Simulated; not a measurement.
# Sb4O2Br2Mg2Ba, PBE: a self-consistent calculation at fixed positions

Program: an electronic-structure code (development build), plane waves with its own PAW datasets. The cell is a stack of two films. It was generated, and needn't be a real material.

## Input

Lengths are in Å, energies in eV and positions fractional. Keys for the starting density, mixing and convergence are left out.

```yaml
crystal:
  lattice:
    - [5.018163, 0.016674, -0.052347]
    - [-0.027972, -8.31483, 0.004507]
    - [-0.075128, -0.003856, 7.12675]
  atoms:
    - { symbol: Sb, position: [0.892721, 0.247972, 0.30747] }
    - { symbol: Sb, position: [0.418083, 0.0137, 0.316717] }
    - { symbol: O, position: [0.677746, 0.063619, 0.124934] }
    - { symbol: O, position: [0.160232, 0.1627, 0.114927] }
    - { symbol: Br, position: [0.666581, 0.435182, 0.096962] }
    - { symbol: Br, position: [0.193146, 0.784842, 0.102388] }
    - { symbol: Mg, position: [0.752157, 0.30705, 0.850959] }
    - { symbol: Mg, position: [0.282384, 0.050691, 0.705125] }
    - { symbol: Sb, position: [0.804899, 0.928431, 0.888164] }
    - { symbol: Sb, position: [0.257955, 0.40599, 0.693573] }
    - { symbol: Ba, position: [0.811703, 0.689665, 0.508701] }
kpoints:
  mp_grid: { grid: [4, 2, 3], shift: [0.0, 0.0, 0.5] }
magnetization:
  spin_polarized: false
scf:
  occupations: { method: fermi_dirac, width: 0.1347 }
  lower_state_search: "off"
hamiltonian:
  pseudopotentials: { kind: paw }
  xc: pbe
basis:
  ecutwfc: 420
```

## Result

- Free energy: -42434.8760 eV per cell, -3857.7160 eV per atom (its zero depends on the PAW datasets)
- Energy extrapolated to zero smearing: -42434.7347 eV per cell
- Valence electrons: 116
- k-points at the start of the run: 14
- Spin: not polarised

Electrons near each atom are the smooth valence density's integral over a sphere (radii in Å: Sb 1.40, O 0.95, Br 1.40, Mg 1.40, Ba 1.40). The spheres may overlap, only waves up to 11 Å⁻¹ are summed, and the values aren't ionic charges.

| Atom | Electrons |
|---|---|
| Sb 1 | 13.15 |
| Sb 2 | 13.24 |
| O 3 | 5.72 |
| O 4 | 5.56 |
| Br 5 | 6.35 |
| Br 6 | 6.11 |
| Mg 7 | 9.27 |
| Mg 8 | 8.84 |
| Sb 9 | 13.12 |
| Sb 10 | 13.12 |
| Ba 11 | 7.33 |

Long-wave Fourier components of the smooth valence density, as its integral over the cell times exp(-iG·r), in electrons:

| h k l | d, Å | Re | Im |
|---|---|---|---|
| 0 1 0 | 8.315 | 21.3 | -24.2 |
| 0 0 1 | 7.126 | 8.40 | -1.43 |
| 0 1 1 | 5.413 | 4.68 | -13.4 |
| 0 1 -1 | 5.408 | 11.5 | 10.4 |
| 1 0 0 | 5.017 | 2.95 | 6.54 |
| 1 -1 0 | 4.309 | -5.85 | 1.47 |
| 1 1 0 | 4.283 | -6.69 | -3.75 |
| 0 2 0 | 4.157 | 7.73 | 10.4 |
| 1 0 -1 | 4.143 | -3.64 | 12.0 |
| 1 0 1 | 4.062 | 8.24 | 14.5 |
| 1 -1 -1 | 3.717 | 2.06 | -17.2 |
| 1 1 -1 | 3.700 | 34.3 | 11.9 |
| 1 -1 1 | 3.657 | -1.53 | 23.6 |
| 1 1 1 | 3.643 | -1.75 | 4.13 |

This state isn't known to be the ground state.
